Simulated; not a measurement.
# BrBi2O4La, PBE: a self-consistent calculation at fixed positions

Program: an electronic-structure code (development build), plane waves with its own PAW datasets. The cell is a known structure type with other elements put in, at an estimated volume. It was generated, and needn't be a real material.

## Input

Lengths are in Å, energies in eV and positions fractional. Keys for the starting density, mixing and convergence are left out.

```yaml
crystal:
  lattice:
    - [3.920015, 0.0, 0.0]
    - [0.0, 3.920015, 0.0]
    - [0.0, 0.0, 9.071008]
  atoms:
    - { symbol: Br, position: [0.0, 0.0, 0.5] }
    - { symbol: Bi, position: [0.5, 0.5, 0.7194] }
    - { symbol: Bi, position: [0.5, 0.5, 0.2806] }
    - { symbol: O, position: [0.5, 0.0, 0.847] }
    - { symbol: O, position: [0.0, 0.5, 0.847] }
    - { symbol: O, position: [0.5, 0.0, 0.153] }
    - { symbol: O, position: [0.0, 0.5, 0.153] }
    - { symbol: La, position: [0.0, 0.0, 0.0] }
kpoints:
  mp_grid: { grid: [5, 5, 2], shift: [0.0, 0.0, 0.5] }
magnetization:
  spin_polarized: false
scf:
  occupations: { method: fermi_dirac, width: 0.0265 }
  lower_state_search: "off"
hamiltonian:
  pseudopotentials: { kind: paw }
  xc: pbe
basis:
  ecutwfc: 420
```

## Result

- Free energy: -36101.2371 eV per cell, -4512.6546 eV per atom (its zero depends on the PAW datasets)
- Energy extrapolated to zero smearing: -36101.2371 eV per cell
- Valence electrons: 72
- k-points at the start of the run: 6
- Spin: not polarised

Electrons near each atom are the smooth valence density's integral over a sphere (radii in Å: Br 1.40, Bi 1.40, O 0.95, La 1.40). The spheres may overlap, only waves up to 11 Å⁻¹ are summed, and the values aren't ionic charges.

| Atom | Electrons |
|---|---|
| Br 1 | 6.08 |
| Bi 2 | 12.68 |
| Bi 3 | 12.68 |
| O 4 | 5.69 |
| O 5 | 5.69 |
| O 6 | 5.69 |
| O 7 | 5.69 |
| La 8 | 8.43 |

Long-wave Fourier components of the smooth valence density, as its integral over the cell times exp(-iG·r), in electrons:

| h k l | d, Å | Re | Im |
|---|---|---|---|
| 0 0 1 | 9.071 | 11.5 | 0.00 |
| 0 0 2 | 4.535 | -15.9 | 0.00 |
| 0 1 0 | 3.920 | -9.43 | 0.00 |
| 1 0 0 | 3.920 | -9.43 | 0.00 |
| 0 1 1 | 3.598 | 5.23 | 0.00 |
| 0 1 -1 | 3.598 | 5.23 | 0.00 |
| 1 0 1 | 3.598 | 5.23 | 0.00 |
| 1 0 -1 | 3.598 | 5.23 | 0.00 |
| 0 0 3 | 3.024 | -7.73 | 0.00 |
| 0 1 2 | 2.966 | 21.2 | 0.00 |
| 0 1 -2 | 2.966 | 21.2 | 0.00 |
| 1 0 2 | 2.966 | 21.2 | 0.00 |
| 1 0 -2 | 2.966 | 21.2 | 0.00 |
| 1 1 0 | 2.772 | 3.17 | 0.00 |

This state isn't known to be the ground state.
